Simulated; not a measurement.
# Ca3Li3Sb3, r2SCAN: a self-consistent calculation at fixed positions

Program: an electronic-structure code (development build), plane waves with its own PAW datasets. The cell is a known structure type with other elements put in, at an estimated volume. It was generated, and needn't be a real material.

## Input

Lengths are in Å, energies in eV and positions fractional. Keys for the starting density, mixing and convergence are left out.

```yaml
crystal:
  lattice:
    - [2.459869, 4.260615, 0.0]
    - [-2.459869, 4.260615, 0.0]
    - [0.0, 0.0, 10.960454]
  atoms:
    - { symbol: Ca, position: [0.0, 0.0, 0.3342] }
    - { symbol: Ca, position: [0.0, 0.0, 0.6658] }
    - { symbol: Ca, position: [0.0, 0.0, 0.0] }
    - { symbol: Li, position: [0.6667, 0.6666, 0.208] }
    - { symbol: Li, position: [0.6666, 0.6667, 0.792] }
    - { symbol: Li, position: [0.3333, 0.3334, 0.5] }
    - { symbol: Sb, position: [0.3333, 0.3334, 0.1533] }
    - { symbol: Sb, position: [0.3334, 0.3333, 0.8467] }
    - { symbol: Sb, position: [0.6667, 0.6666, 0.5] }
kpoints:
  mp_grid: { grid: [4, 4, 2], shift: [0.0, 0.0, 0.5] }
magnetization:
  spin_polarized: false
scf:
  occupations: { method: fermi_dirac, width: 0.0556 }
  lower_state_search: "off"
hamiltonian:
  pseudopotentials: { kind: paw }
  xc: r2scan
basis:
  ecutwfc: 500
```

## Result

- Free energy: -25586.2182 eV per cell, -2842.9131 eV per atom (its zero depends on the PAW datasets)
- Energy extrapolated to zero smearing: -25586.2144 eV per cell
- Valence electrons: 84
- k-points at the start of the run: 16
- Spin: not polarised

Electrons near each atom are the smooth valence density's integral over a sphere (radii in Å: Ca 1.40, Li 1.40, Sb 1.40). The spheres may overlap, only waves up to 11 Å⁻¹ are summed, and the values aren't ionic charges.

| Atom | Electrons |
|---|---|
| Ca 1 | 8.37 |
| Ca 2 | 8.37 |
| Ca 3 | 8.38 |
| Li 4 | 2.60 |
| Li 5 | 2.60 |
| Li 6 | 2.62 |
| Sb 7 | 13.20 |
| Sb 8 | 13.20 |
| Sb 9 | 13.22 |

Long-wave Fourier components of the smooth valence density, as the integral over the cell of the density times exp(-iG·r), in electrons:

| h k l | d, Å | Re | Im |
|---|---|---|---|
| 0 0 1 | 10.960 | 0.57 | 0.00 |
| 0 0 2 | 5.480 | 2.13 | 0.00 |
| 0 1 0 | 4.261 | 0.77 | -8.04 |
| 1 0 0 | 4.261 | 0.78 | -8.04 |
| 1 1 0 | 4.261 | 0.79 | 8.04 |
| 0 1 1 | 3.971 | -0.27 | -17.5 |
| 0 1 -1 | 3.971 | -0.28 | -17.5 |
| 1 0 1 | 3.971 | -0.28 | -17.5 |
| 1 0 -1 | 3.971 | -0.28 | -17.5 |
| 1 1 1 | 3.971 | -0.28 | 17.5 |
| 1 1 -1 | 3.971 | -0.28 | 17.5 |
| 0 0 3 | 3.654 | -16.1 | 0.00 |
| 0 1 2 | 3.364 | -0.59 | 9.82 |
| 0 1 -2 | 3.364 | -0.59 | 9.81 |

This state isn't known to be the ground state.
